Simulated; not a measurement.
# O4Na2Ni2, r2SCAN +U: a self-consistent calculation at fixed positions

Program: an electronic-structure code (development build), plane waves with its own PAW datasets. The cell is a known structure type with other elements put in, at an estimated volume. It was generated, and needn't be a real material.

## Input

Lengths are in Å, energies in eV and positions fractional. Keys for the starting density, mixing and convergence are left out.

```yaml
crystal:
  lattice:
    - [4.66235596, 0.0, 0.0]
    - [0.0, 2.7876396, 0.0]
    - [0.0, 0.0, 6.16760244]
  atoms:
    - { symbol: O, position: [0.25, 0.75, 0.875] }
    - { symbol: O, position: [0.75, 0.25, 0.125] }
    - { symbol: Na, position: [0.25, 0.25, 0.125] }
    - { symbol: Na, position: [0.75, 0.75, 0.875] }
    - { symbol: Ni, position: [0.25, 0.25, 0.625], spin: 2.0 }
    - { symbol: Ni, position: [0.75, 0.75, 0.375], spin: -2.0 }
    - { symbol: O, position: [0.25, 0.75, 0.375] }
    - { symbol: O, position: [0.75, 0.25, 0.625] }
kpoints:
  mp_grid: { grid: [4, 6, 3], shift: [0.5, 0.0, 0.0] }
magnetization:
  spin_polarized: true
scf:
  occupations: { method: fermi_dirac, width: 0.0589 }
hamiltonian:
  pseudopotentials: { kind: paw }
  xc: r2scan
  hubbard:
    projectors: all-electron-ortho-atomic
    sites: [{ species: Ni, l: d, u_eff: 2.1 }]
basis:
  ecutwfc: 500
```

## Result

- Free energy: -16938.5241 eV per cell, -2117.3155 eV per atom (its zero depends on the PAW datasets)
- Energy extrapolated to zero smearing: -16938.5208 eV per cell
- Valence electrons: 78
- k-points at the start of the run: 16
- Spin: collinear
- Total spin moment of the cell: about 0.0 μB

Electrons near each atom are the smooth valence density's integral over a sphere (radii in Å: O 0.95, Na 1.40, Ni 1.38). The spheres may overlap, only waves up to 11 Å⁻¹ are summed, and the values aren't ionic charges. The spin moments are the program's own, from other spheres that don't overlap.

| Atom | Electrons | Spin moment, μB |
|---|---|---|
| O 1 | 5.60 | -0.30 |
| O 2 | 5.60 | 0.30 |
| Na 3 | 9.09 | -0.01 |
| Na 4 | 9.09 | 0.01 |
| Ni 5 | 17.40 | 1.35 |
| Ni 6 | 17.40 | -1.35 |
| O 7 | 5.62 | -0.24 |
| O 8 | 5.62 | 0.24 |

Long-wave Fourier components of the smooth valence density, as the integral over the cell of the density times exp(-iG·r), in electrons:

| h k l | d, Å | Re | Im |
|---|---|---|---|
| 0 0 1 | 6.168 | -11.7 | 0.00 |
| 1 0 1 | 3.719 | 10.4 | 0.00 |
| 1 0 -1 | 3.719 | -10.4 | 0.00 |
| 1 0 2 | 2.572 | -21.3 | 0.00 |
| 1 0 -2 | 2.572 | 21.3 | 0.00 |
| 0 1 1 | 2.540 | 8.55 | 0.00 |
| 0 1 -1 | 2.540 | -8.55 | 0.00 |
| 1 1 0 | 2.393 | -20.9 | 0.00 |
| 1 -1 0 | 2.393 | 20.9 | 0.00 |
| 2 0 0 | 2.331 | -49.5 | 0.00 |
| 1 1 1 | 2.231 | 7.92 | 0.00 |
| 1 1 -1 | 2.231 | 7.92 | 0.00 |
| 1 -1 1 | 2.231 | -7.92 | 0.00 |
| 1 -1 -1 | 2.231 | -7.92 | 0.00 |

This state isn't known to be the ground state.
